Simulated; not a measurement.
# O6Ba2MoCo, PBE +U: a self-consistent calculation at fixed positions

Program: an electronic-structure code (development build), plane waves with its own PAW datasets. The cell is strained, with displaced atoms. It was generated, and needn't be a real material.

## Input

Lengths are in Å, energies in eV and positions fractional. Keys for the starting density, mixing and convergence are left out.

```yaml
crystal:
  lattice:
    - [-0.025334, 4.120919, 4.076505]
    - [4.06544, 0.039094, 4.012076]
    - [4.037386, 4.028436, 0.067148]
  atoms:
    - { symbol: O, position: [0.736747, 0.269701, 0.265752] }
    - { symbol: O, position: [0.289263, 0.720166, 0.243403] }
    - { symbol: O, position: [0.263465, 0.72242, 0.755404] }
    - { symbol: O, position: [0.741705, 0.299867, 0.704346] }
    - { symbol: O, position: [0.237035, 0.248428, 0.759029] }
    - { symbol: O, position: [0.735725, 0.775216, 0.24559] }
    - { symbol: Ba, position: [0.260628, 0.248018, 0.257082] }
    - { symbol: Ba, position: [0.74761, 0.7296, 0.764298] }
    - { symbol: Mo, position: [0.508171, 0.502808, 0.501004], spin: 2.0 }
    - { symbol: Co, position: [0.994735, 0.998508, 0.998101], spin: -3.0 }
kpoints:
  mp_grid: { grid: [4, 4, 4], shift: [0.5, 0.5, 0.0] }
magnetization:
  spin_polarized: true
scf:
  occupations: { method: fermi_dirac }
hamiltonian:
  pseudopotentials: { kind: paw }
  xc: pbe
  hubbard:
    projectors: all-electron-ortho-atomic
    sites:
      - { species: Co, l: d, u_eff: 6.83 }
      - { species: Mo, l: d, u_eff: 2.27 }
      - { species: O, l: p, u_eff: 0.0 }
    v: [{ species: [Co, O], l: [d, p], v: 1.34, r_cut: 2.327 }]
basis:
  ecutwfc: 420
```

## Result

- Free energy: -25388.4587 eV per cell, -2538.8459 eV per atom (its zero depends on the PAW datasets)
- Energy extrapolated to zero smearing: -25388.4587 eV per cell
- Valence electrons: 87
- k-points at the start of the run: 32
- Spin: collinear
- Total spin moment of the cell: about -3.0 μB

Electrons near each atom are the smooth valence density's integral over a sphere (radii in Å: O 0.95, Ba 1.40, Mo 1.40, Co 1.39). The spheres may overlap, only waves up to 11 Å⁻¹ are summed, and the values aren't ionic charges. The spin moments are the program's own, from other spheres that don't overlap.

| Atom | Electrons | Spin moment, μB |
|---|---|---|
| O 1 | 5.72 | -0.03 |
| O 2 | 5.71 | -0.03 |
| O 3 | 5.72 | -0.03 |
| O 4 | 5.80 | -0.02 |
| O 5 | 5.68 | -0.04 |
| O 6 | 5.73 | -0.03 |
| Ba 7 | 7.42 | 0.00 |
| Ba 8 | 7.43 | 0.00 |
| Mo 9 | 13.74 | -0.03 |
| Co 10 | 16.55 | -2.51 |

Long-wave Fourier components of the smooth valence density, as its integral over the cell times exp(-iG·r), in electrons:

| h k l | d, Å | Re | Im |
|---|---|---|---|
| 1 0 0 | 4.739 | 1.13 | 1.10 |
| 1 1 1 | 4.700 | 4.30 | 1.50 |
| 0 1 0 | 4.638 | 0.17 | 0.37 |
| 0 0 1 | 4.596 | 3.36 | -0.01 |
| 0 1 1 | 4.064 | 23.3 | 0.58 |
| 1 0 1 | 4.053 | 23.7 | 0.45 |
| 1 1 0 | 4.009 | 23.0 | -2.05 |
| 2 1 1 | 2.898 | 17.1 | -0.47 |
| 1 -1 0 | 2.889 | 17.7 | 1.33 |
| 1 2 1 | 2.855 | 16.7 | 0.73 |
| 1 0 -1 | 2.853 | 16.5 | -3.53 |
| 1 1 2 | 2.851 | 17.0 | -0.98 |
| 0 1 -1 | 2.805 | 17.1 | 3.83 |
| 2 0 1 | 2.473 | 7.22 | 1.43 |

This state isn't known to be the ground state.
